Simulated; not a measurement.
# CdCrF6, PBE +U: a self-consistent calculation at fixed positions

Program: an electronic-structure code (development build), plane waves with its own PAW datasets. The cell matches entry 1525283 of the Crystallography Open Database, at 0.976 times its volume per atom.

## Input

Lengths are in Å, energies in eV and positions fractional. Keys for the starting density, mixing and convergence are left out.

```yaml
crystal:
  lattice:
    - [2.549425, 4.415734, 0.0]
    - [-2.549425, 4.415734, 0.0]
    - [0.0, -2.943822, 4.65411]
  atoms:
    - { symbol: Cd, position: [0.5, 0.5, 0.5] }
    - { symbol: Cr, position: [0.0, 0.0, 0.0] }
    - { symbol: F, position: [0.22, 0.63, 0.775] }
    - { symbol: F, position: [0.925, 0.22, 0.775] }
    - { symbol: F, position: [0.63, 0.925, 0.775] }
    - { symbol: F, position: [0.78, 0.37, 0.225] }
    - { symbol: F, position: [0.075, 0.78, 0.225] }
    - { symbol: F, position: [0.37, 0.075, 0.225] }
kpoints:
  mp_grid: { grid: [4, 4, 4], shift: [0.0, 0.0, 0.5] }
magnetization:
  spin_polarized: true
scf:
  occupations: { method: fermi_dirac, width: 0.0134 }
hamiltonian:
  pseudopotentials: { kind: paw }
  xc: pbe
  hubbard:
    projectors: all-electron-ortho-atomic
    sites:
      - { species: Cr, l: d, u_eff: 3.58 }
      - { species: F, l: p, u_eff: 0.0 }
    v: [{ species: [Cr, F], l: [d, p], v: 0.74, r_cut: 2.199 }]
basis:
  ecutwfc: 420
```

## Result

- Free energy: -16482.7815 eV per cell, -2060.3477 eV per atom (its zero depends on the PAW datasets)
- Energy extrapolated to zero smearing: -16482.7815 eV per cell
- Valence electrons: 76
- k-points at the start of the run: 32 (the crystal's symmetry wasn't imposed)
- Spin: collinear
- Total spin moment of the cell: about 2.0 μB

Electrons near each atom are the smooth valence density's integral over a sphere (radii in Å: Cd 1.40, Cr 1.40, F 0.96). The spheres may overlap, only waves up to 11 Å⁻¹ are summed, and the values aren't ionic charges. The spin moments are the program's own, from other spheres that don't overlap.

| Atom | Electrons | Spin moment, μB |
|---|---|---|
| Cd 1 | 18.62 | 0.00 |
| Cr 2 | 15.10 | 1.61 |
| F 3 | 6.72 | 0.00 |
| F 4 | 6.72 | 0.00 |
| F 5 | 6.72 | 0.00 |
| F 6 | 6.72 | 0.00 |
| F 7 | 6.72 | 0.00 |
| F 8 | 6.72 | 0.00 |

Long-wave Fourier components of the smooth valence density, as its integral over the cell times exp(-iG·r), in electrons:

| h k l | d, Å | Re | Im |
|---|---|---|---|
| 0 0 1 | 4.654 | 0.77 | 0.00 |
| 0 1 0 | 4.210 | -0.20 | 0.00 |
| 1 0 0 | 4.210 | -0.20 | 0.00 |
| 1 1 -1 | 4.210 | -0.20 | 0.00 |
| 1 1 0 | 3.732 | 28.4 | 0.00 |
| 0 1 -1 | 3.732 | 28.4 | 0.00 |
| 1 0 -1 | 3.732 | 28.4 | 0.00 |
| 0 1 1 | 2.738 | 19.8 | 0.00 |
| 1 0 1 | 2.738 | 19.8 | 0.00 |
| 1 1 -2 | 2.738 | 19.8 | 0.00 |
| 1 2 -1 | 2.549 | 6.24 | 0.00 |
| 2 1 -1 | 2.549 | 6.24 | 0.00 |
| 1 -1 0 | 2.549 | 6.24 | 0.00 |
| 1 1 1 | 2.360 | -6.45 | 0.00 |

This state isn't known to be the ground state.
